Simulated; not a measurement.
# PtSnHf, PBE: a self-consistent calculation at fixed positions

Program: an electronic-structure code (development build), plane waves with its own PAW datasets. The cell is strained, with displaced atoms. It was generated, and needn't be a real material.

## Input

Lengths are in Å, energies in eV and positions fractional. Keys for the starting density, mixing and convergence are left out.

```yaml
crystal:
  lattice:
    - [0.005572, 3.115139, 3.160163]
    - [3.203737, -0.004792, 3.170526]
    - [3.186765, 3.10853, 0.01218]
  atoms:
    - { symbol: Pt, position: [0.460711, 0.502411, 0.51543] }
    - { symbol: Sn, position: [0.049391, 0.93902, 0.962731] }
    - { symbol: Hf, position: [0.231376, 0.276693, 0.233814] }
kpoints:
  mp_grid: { grid: [5, 5, 5], shift: [0.5, 0.0, 0.5] }
magnetization:
  spin_polarized: false
scf:
  occupations: { method: fermi_dirac }
  lower_state_search: "off"
hamiltonian:
  pseudopotentials: { kind: paw }
  xc: pbe
basis:
  ecutwfc: 420
```

## Result

- Free energy: -34268.2400 eV per cell, -11422.7467 eV per atom (its zero depends on the PAW datasets)
- Energy extrapolated to zero smearing: -34268.2101 eV per cell
- Valence electrons: 58
- k-points at the start of the run: 63
- Spin: not polarised

Electrons near each atom are the smooth valence density's integral over a sphere (radii in Å: Pt 1.40, Sn 1.40, Hf 1.40). The spheres may overlap, only waves up to 11 Å⁻¹ are summed, and the values aren't ionic charges.

| Atom | Electrons |
|---|---|
| Pt 1 | 17.09 |
| Sn 2 | 12.62 |
| Hf 3 | 24.37 |

Long-wave Fourier components of the smooth valence density, as the integral over the cell of the density times exp(-iG·r), in electrons:

| h k l | d, Å | Re | Im |
|---|---|---|---|
| 0 1 0 | 3.655 | -7.20 | -15.4 |
| 1 1 1 | 3.648 | -4.50 | 20.6 |
| 1 0 0 | 3.639 | -0.98 | -25.2 |
| 0 0 1 | 3.629 | -1.44 | -15.9 |
| 0 1 1 | 3.192 | 0.32 | 4.90 |
| 1 1 0 | 3.159 | 1.57 | 4.19 |
| 1 0 1 | 3.114 | 2.07 | -2.86 |
| 1 2 1 | 2.253 | 26.0 | 3.18 |
| 1 0 -1 | 2.238 | 26.0 | -0.34 |
| 1 -1 0 | 2.233 | 25.1 | 1.97 |
| 1 1 2 | 2.225 | 26.1 | 5.44 |
| 2 1 1 | 2.219 | 26.4 | 5.06 |
| 0 1 -1 | 2.217 | 26.3 | -2.09 |
| 0 2 1 | 1.924 | -0.53 | 16.1 |

This state isn't known to be the ground state.
